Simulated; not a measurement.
# TmCu5, PBE: a self-consistent calculation at fixed positions

Program: an electronic-structure code (development build), plane waves with its own PAW datasets. The cell matches entry 1524138 of the Crystallography Open Database, at 0.974 times its volume per atom.

## Input

Lengths are in Å, energies in eV and positions fractional. Keys for the starting density, mixing and convergence are left out.

```yaml
crystal:
  lattice:
    - [0.0, 3.31625464, 3.31625464]
    - [3.31625464, 0.0, 3.31625464]
    - [3.31625464, 3.31625464, 0.0]
  atoms:
    - { symbol: Tm, position: [0.0, 0.0, 0.0] }
    - { symbol: Cu, position: [0.625, 0.625, 0.625] }
    - { symbol: Cu, position: [0.125, 0.625, 0.625] }
    - { symbol: Cu, position: [0.625, 0.625, 0.125] }
    - { symbol: Cu, position: [0.625, 0.125, 0.625] }
    - { symbol: Cu, position: [0.25, 0.25, 0.25] }
kpoints:
  mp_grid: { grid: [5, 5, 5], shift: [0.0, 0.0, 0.0] }
magnetization:
  spin_polarized: true
scf:
  occupations: { method: fermi_dirac, width: 0.0398 }
hamiltonian:
  pseudopotentials: { kind: paw }
  xc: pbe
basis:
  ecutwfc: 420
```

## Result

- Free energy: -46037.0491 eV per cell, -7672.8415 eV per atom (its zero depends on the PAW datasets)
- Energy extrapolated to zero smearing: -46037.0212 eV per cell
- Valence electrons: 118
- k-points at the start of the run: 63 (the crystal's symmetry wasn't imposed)
- Spin: collinear
- Total spin moment of the cell: about 1.1 μB

Electrons near each atom are the smooth valence density's integral over a sphere (radii in Å: Tm 1.40, Cu 1.40). The spheres may overlap, only waves up to 11 Å⁻¹ are summed, and the values aren't ionic charges. The spin moments are the program's own, from other spheres that don't overlap.

| Atom | Electrons | Spin moment, μB |
|---|---|---|
| Tm 1 | 21.14 | 1.39 |
| Cu 2 | 19.07 | -0.04 |
| Cu 3 | 19.07 | -0.04 |
| Cu 4 | 19.07 | -0.04 |
| Cu 5 | 19.07 | -0.04 |
| Cu 6 | 18.55 | -0.03 |

Long-wave Fourier components of the smooth valence density, as its integral over the cell times exp(-iG·r), in electrons:

| h k l | d, Å | Re | Im |
|---|---|---|---|
| 0 0 1 | 3.829 | -4.77 | 6.62 |
| 0 1 0 | 3.829 | -4.77 | 6.62 |
| 1 0 0 | 3.829 | -4.77 | 6.62 |
| 1 1 1 | 3.829 | -4.77 | -6.62 |
| 0 1 1 | 3.316 | 1.43 | 0.00 |
| 1 0 1 | 3.316 | 1.43 | 0.00 |
| 1 1 0 | 3.316 | 1.43 | 0.00 |
| 0 1 -1 | 2.345 | 26.0 | 0.00 |
| 1 0 -1 | 2.345 | 26.0 | 0.00 |
| 1 1 2 | 2.345 | 26.0 | 0.00 |
| 1 2 1 | 2.345 | 26.0 | 0.00 |
| 1 -1 0 | 2.345 | 26.0 | 0.00 |
| 2 1 1 | 2.345 | 26.0 | 0.00 |
| 0 1 2 | 2.000 | 27.6 | 27.3 |

This state isn't known to be the ground state. An open f shell has many self-consistent states, and a run often ends in a higher one.
